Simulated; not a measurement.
# Sn2, PBE0: a self-consistent calculation at fixed positions

Program: an electronic-structure code (development build), plane waves with its own PAW datasets. The cell is a known structure type with other elements put in, at an estimated volume. It was generated, and needn't be a real material.

## Input

Lengths are in Å, energies in eV and positions fractional. Keys for the starting density, mixing and convergence are left out.

```yaml
crystal:
  lattice:
    - [1.697984, 2.940992, 0.0]
    - [-1.697984, 2.940992, 0.0]
    - [0.0, 0.0, 5.545197]
  atoms:
    - { symbol: Sn, position: [0.33333, 0.33334, 0.25] }
    - { symbol: Sn, position: [0.66666, 0.66667, 0.75] }
kpoints:
  mp_grid: { grid: [4, 4, 2], shift: [0, 0, 0] }
magnetization:
  spin_polarized: false
scf:
  occupations: { method: fermi_dirac }
hamiltonian:
  pseudopotentials: { kind: paw }
  xc: pbe0
basis:
  ecutwfc: 420
```

## Result

The hybrid ran on the mesh above. Its free energy and density were then corrected to a 6×6×3 mesh, by adding the change that a PBE run showed between the two meshes.

- Free energy: -12054.8725 eV per cell, -6027.4362 eV per atom (its zero depends on the PAW datasets)
- Valence electrons: 28
- k-points at the start of the run: 8
- Spin: not polarised

Electrons near each atom are the smooth valence density's integral over a sphere (radii in Å: Sn 1.40). The spheres may overlap, only waves up to 11 Å⁻¹ are summed, and the values aren't ionic charges.

| Atom | Electrons |
|---|---|
| Sn 1 | 12.08 |
| Sn 2 | 12.08 |

Long-wave Fourier components of the smooth valence density, as its integral over the cell times exp(-iG·r), in electrons:

| h k l | d, Å | Re | Im |
|---|---|---|---|
| 0 1 0 | 2.941 | -7.94 | 0.00 |
| 1 1 0 | 2.941 | -7.94 | 0.00 |
| 1 0 0 | 2.941 | -7.94 | 0.00 |
| 0 0 2 | 2.773 | -15.0 | 0.00 |
| 0 1 1 | 2.598 | -12.3 | 0.00 |
| 0 1 -1 | 2.598 | 12.3 | 0.00 |
| 1 1 1 | 2.598 | 12.3 | 0.00 |
| 1 1 -1 | 2.598 | -12.3 | 0.00 |
| 1 0 1 | 2.598 | -12.3 | 0.00 |
| 1 0 -1 | 2.598 | 12.3 | 0.00 |
| 1 1 2 | 2.017 | 5.29 | 0.00 |
| 1 1 -2 | 2.017 | 5.29 | 0.00 |
| 0 1 2 | 2.017 | 5.29 | 0.00 |
| 0 1 -2 | 2.017 | 5.29 | 0.00 |

This state isn't known to be the ground state.
